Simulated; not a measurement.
# CrF6K2Na, PBE: a self-consistent calculation at fixed positions

Program: an electronic-structure code (development build), plane waves with its own PAW datasets. The cell matches entry 1518171 of the Crystallography Open Database, at 1.032 times its volume per atom.

## Input

Lengths are in Å, energies in eV and positions fractional. Keys for the starting density, mixing and convergence are left out.

```yaml
crystal:
  lattice:
    - [0.0, 4.181782, 4.181782]
    - [4.181782, 0.0, 4.181782]
    - [4.181782, 4.181782, 0.0]
  atoms:
    - { symbol: Cr, position: [0.0, 0.0, 0.0] }
    - { symbol: F, position: [0.7707, 0.2293, 0.2293] }
    - { symbol: F, position: [0.2293, 0.7707, 0.2293] }
    - { symbol: F, position: [0.2293, 0.7707, 0.7707] }
    - { symbol: F, position: [0.7707, 0.2293, 0.7707] }
    - { symbol: F, position: [0.2293, 0.2293, 0.7707] }
    - { symbol: F, position: [0.7707, 0.7707, 0.2293] }
    - { symbol: K, position: [0.25, 0.25, 0.25] }
    - { symbol: K, position: [0.75, 0.75, 0.75] }
    - { symbol: Na, position: [0.5, 0.5, 0.5] }
kpoints:
  mp_grid: { grid: [4, 4, 4], shift: [0.0, 0.0, 0.0] }
magnetization:
  spin_polarized: false
scf:
  occupations: { method: fermi_dirac }
  lower_state_search: "off"
hamiltonian:
  pseudopotentials: { kind: paw }
  xc: pbe
basis:
  ecutwfc: 420
```

## Result

- Free energy: -12799.7420 eV per cell, -1279.9742 eV per atom (its zero depends on the PAW datasets)
- Energy extrapolated to zero smearing: -12799.5377 eV per cell
- Valence electrons: 83
- k-points at the start of the run: 8
- Spin: not polarised

Electrons near each atom are the smooth valence density's integral over a sphere (radii in Å: Cr 1.40, F 0.96, K 1.40, Na 1.40). The spheres may overlap, only waves up to 11 Å⁻¹ are summed, and the values aren't ionic charges.

| Atom | Electrons |
|---|---|
| Cr 1 | 14.34 |
| F 2 | 6.72 |
| F 3 | 6.72 |
| F 4 | 6.72 |
| F 5 | 6.72 |
| F 6 | 6.72 |
| F 7 | 6.72 |
| K 8 | 7.81 |
| K 9 | 7.81 |
| Na 10 | 8.47 |

Long-wave Fourier components of the smooth valence density, as its integral over the cell times exp(-iG·r), in electrons:

| h k l | d, Å | Re | Im |
|---|---|---|---|
| 0 0 1 | 4.829 | 8.81 | 0.00 |
| 0 1 0 | 4.829 | 8.81 | 0.00 |
| 1 0 0 | 4.829 | 8.81 | 0.00 |
| 1 1 1 | 4.829 | 8.81 | 0.00 |
| 0 1 1 | 4.182 | 18.5 | 0.00 |
| 1 0 1 | 4.182 | 18.5 | 0.00 |
| 1 1 0 | 4.182 | 18.5 | 0.00 |
| 0 1 -1 | 2.957 | 15.5 | 0.00 |
| 1 0 -1 | 2.957 | 15.5 | 0.00 |
| 1 1 2 | 2.957 | 15.5 | 0.00 |
| 1 2 1 | 2.957 | 15.5 | 0.00 |
| 1 -1 0 | 2.957 | 15.5 | 0.00 |
| 2 1 1 | 2.957 | 15.5 | 0.00 |
| 1 1 -1 | 2.522 | 0.83 | 0.00 |

This state isn't known to be the ground state.
